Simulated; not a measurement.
# NiGaSi, a composed functional: a self-consistent calculation at fixed positions

Program: an electronic-structure code (development build), plane waves with its own PAW datasets. The cell is a known structure type with other elements put in, then strained and with its atoms displaced. It was generated, and needn't be a real material.

## Input

Lengths are in Å, energies in eV and positions fractional. Keys for the starting density, mixing and convergence are left out.

```yaml
crystal:
  lattice:
    - [-0.15421, 2.791221, 2.831894]
    - [2.903026, -0.15632, 2.834003]
    - [2.746961, 2.637266, -0.000255]
  atoms:
    - { symbol: Ni, position: [0.240641, 0.285424, 0.228803] }
    - { symbol: Ga, position: [0.462915, 0.529311, 0.501079] }
    - { symbol: Si, position: [0.019604, 0.079065, 0.968117] }
kpoints:
  mp_grid: { grid: [3, 3, 3], shift: [0, 0, 0] }
magnetization:
  spin_polarized: false
scf:
  occupations: { method: fermi_dirac }
hamiltonian:
  pseudopotentials: { kind: paw }
  xc: { preset: r2scan0, exx: 0.158 }
basis:
  ecutwfc: 500
```

## Result

The hybrid ran on the mesh above. Its free energy and density were then corrected to a 5×5×6 mesh, by adding the change that an r2SCAN run showed between the two meshes.

- Free energy: -10272.2431 eV per cell, -3424.0810 eV per atom (its zero depends on the PAW datasets)
- Valence electrons: 35
- k-points at the start of the run: 14
- Spin: not polarised

Electrons near each atom are the smooth valence density's integral over a sphere (radii in Å: Ni 1.38, Ga 1.40, Si 1.40). The spheres may overlap, only waves up to 11 Å⁻¹ are summed, and the values aren't ionic charges.

| Atom | Electrons |
|---|---|
| Ni 1 | 18.20 |
| Ga 2 | 12.19 |
| Si 3 | 3.43 |

Long-wave Fourier components of the smooth valence density, as its integral over the cell times exp(-iG·r), in electrons:

| h k l | d, Å | Re | Im |
|---|---|---|---|
| 0 1 0 | 3.398 | -11.4 | -13.0 |
| 1 0 0 | 3.395 | -7.14 | -16.9 |
| 0 0 1 | 3.159 | -6.30 | -13.6 |
| 1 1 1 | 3.159 | -7.84 | 13.1 |
| 0 1 1 | 2.889 | -3.82 | -0.77 |
| 1 1 0 | 2.833 | -3.70 | 2.09 |
| 1 0 1 | 2.780 | -3.68 | -0.52 |
| 1 -1 0 | 2.122 | 17.4 | 6.06 |
| 1 2 1 | 2.023 | 17.1 | -3.61 |
| 1 0 -1 | 2.022 | 17.3 | 0.88 |
| 0 1 -1 | 1.985 | 16.5 | -4.81 |
| 2 1 1 | 1.984 | 16.9 | 2.19 |
| 1 1 2 | 1.903 | 16.4 | 1.28 |
| 0 2 1 | 1.788 | -3.15 | 11.3 |

This state isn't known to be the ground state.
